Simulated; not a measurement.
# Mg11F24, r2SCAN: a self-consistent calculation at fixed positions

Program: an electronic-structure code (development build), plane waves with its own PAW datasets. The cell is a crystal's, with a point defect. It was generated, and needn't be a real material.

## Input

Lengths are in Å, energies in eV and positions fractional. Keys for the starting density, mixing and convergence are left out.

```yaml
crystal:
  lattice:
    - [4.65758879, 4.65758879, 0.0]
    - [-4.65758879, 4.65758879, 0.0]
    - [0.0, 0.0, 9.22202581]
  atoms:
    - { symbol: Mg, position: [0.0, 0.0, 0.333333333] }
    - { symbol: Mg, position: [0.0, 0.0, 0.666666667] }
    - { symbol: Mg, position: [0.5, 0.5, 0.0] }
    - { symbol: Mg, position: [0.5, 0.5, 0.333333333] }
    - { symbol: Mg, position: [0.5, 0.5, 0.666666667] }
    - { symbol: Mg, position: [0.5, 0.0, 0.166666667] }
    - { symbol: Mg, position: [0.5, 0.0, 0.5] }
    - { symbol: Mg, position: [0.5, 0.0, 0.833333333] }
    - { symbol: Mg, position: [0.0, 0.5, 0.166666667] }
    - { symbol: Mg, position: [0.0, 0.5, 0.5] }
    - { symbol: Mg, position: [0.0, 0.5, 0.833333333] }
    - { symbol: F, position: [0.304, 0.0, 0.0], spin: 0.3333 }
    - { symbol: F, position: [0.304, 0.0, 0.333333333] }
    - { symbol: F, position: [0.304, 0.0, 0.666666667] }
    - { symbol: F, position: [0.804, 0.5, 0.0] }
    - { symbol: F, position: [0.804, 0.5, 0.333333333] }
    - { symbol: F, position: [0.804, 0.5, 0.666666667] }
    - { symbol: F, position: [0.696, 0.0, 0.0], spin: 0.3333 }
    - { symbol: F, position: [0.696, 0.0, 0.333333333] }
    - { symbol: F, position: [0.696, 0.0, 0.666666667] }
    - { symbol: F, position: [0.196, 0.5, 0.0] }
    - { symbol: F, position: [0.196, 0.5, 0.333333333] }
    - { symbol: F, position: [0.196, 0.5, 0.666666667] }
    - { symbol: F, position: [0.5, 0.696, 0.166666667] }
    - { symbol: F, position: [0.5, 0.696, 0.5] }
    - { symbol: F, position: [0.5, 0.696, 0.833333333] }
    - { symbol: F, position: [0.0, 0.196, 0.166666667], spin: 0.3333 }
    - { symbol: F, position: [0.0, 0.196, 0.5] }
    - { symbol: F, position: [0.0, 0.196, 0.833333333], spin: 0.3333 }
    - { symbol: F, position: [0.5, 0.304, 0.166666667] }
    - { symbol: F, position: [0.5, 0.304, 0.5] }
    - { symbol: F, position: [0.5, 0.304, 0.833333333] }
    - { symbol: F, position: [0.0, 0.804, 0.166666667], spin: 0.3333 }
    - { symbol: F, position: [0.0, 0.804, 0.5] }
    - { symbol: F, position: [0.0, 0.804, 0.833333333], spin: 0.3333 }
kpoints:
  mp_grid: { grid: [3, 3, 2], shift: [0.0, 0.0, 0.0] }
magnetization:
  spin_polarized: true
scf:
  occupations: { method: fermi_dirac, width: 0.0408 }
hamiltonian:
  pseudopotentials: { kind: paw }
  xc: r2scan
basis:
  ecutwfc: 500
```

## Result

- Free energy: -40678.5399 eV per cell, -1162.2440 eV per atom (its zero depends on the PAW datasets)
- Energy extrapolated to zero smearing: -40678.5104 eV per cell
- Valence electrons: 278
- k-points at the start of the run: 8
- Spin: collinear

Electrons near each atom are the smooth valence density's integral over a sphere (radii in Å: Mg 1.40, F 0.96). The spheres may overlap, only waves up to 11 Å⁻¹ are summed, and the values aren't ionic charges. The spin moments are the program's own, from other spheres that don't overlap.

| Atom | Electrons | Spin moment, μB |
|---|---|---|
| Mg 1 | 9.74 | 0.00 |
| Mg 2 | 9.74 | 0.00 |
| Mg 3 | 9.75 | 0.00 |
| Mg 4 | 9.76 | 0.00 |
| Mg 5 | 9.76 | 0.00 |
| Mg 6 | 9.75 | 0.00 |
| Mg 7 | 9.76 | 0.00 |
| Mg 8 | 9.75 | 0.00 |
| Mg 9 | 9.75 | 0.00 |
| Mg 10 | 9.75 | 0.00 |
| Mg 11 | 9.75 | 0.00 |
| F 12 | 6.62 | 0.32 |
| F 13 | 6.80 | 0.01 |
| F 14 | 6.80 | 0.01 |
| F 15 | 6.79 | 0.04 |
| F 16 | 6.80 | 0.01 |
| F 17 | 6.80 | 0.01 |
| F 18 | 6.62 | 0.32 |
| F 19 | 6.80 | 0.01 |
| F 20 | 6.80 | 0.01 |
| F 21 | 6.79 | 0.04 |
| F 22 | 6.80 | 0.01 |
| F 23 | 6.80 | 0.01 |
| F 24 | 6.80 | 0.00 |
| F 25 | 6.80 | 0.00 |
| F 26 | 6.80 | 0.00 |
| F 27 | 6.64 | 0.27 |
| F 28 | 6.80 | 0.00 |
| F 29 | 6.64 | 0.27 |
| F 30 | 6.80 | 0.00 |
| F 31 | 6.80 | 0.00 |
| F 32 | 6.80 | 0.00 |
| F 33 | 6.64 | 0.27 |
| F 34 | 6.80 | 0.00 |
| F 35 | 6.64 | 0.27 |

Long-wave Fourier components of the smooth valence density, as its integral over the cell times exp(-iG·r), in electrons:

| h k l | d, Å | Re | Im |
|---|---|---|---|
| 0 0 1 | 9.222 | -9.37 | 0.00 |
| 0 1 0 | 6.587 | -8.96 | 0.00 |
| 1 0 0 | 6.587 | -8.89 | 0.00 |
| 0 1 1 | 5.360 | -8.58 | 0.00 |
| 0 1 -1 | 5.360 | -8.58 | 0.00 |
| 1 0 1 | 5.360 | -8.48 | 0.00 |
| 1 0 -1 | 5.360 | -8.48 | 0.00 |
| 1 1 0 | 4.658 | -8.17 | 0.00 |
| 1 -1 0 | 4.658 | -8.17 | 0.00 |
| 0 0 2 | 4.611 | -8.11 | 0.00 |
| 1 1 1 | 4.157 | -7.88 | 0.00 |
| 1 1 -1 | 4.157 | -7.88 | 0.00 |
| 1 -1 1 | 4.157 | -7.88 | 0.00 |
| 1 -1 -1 | 4.157 | -7.88 | 0.00 |

This state isn't known to be the ground state.
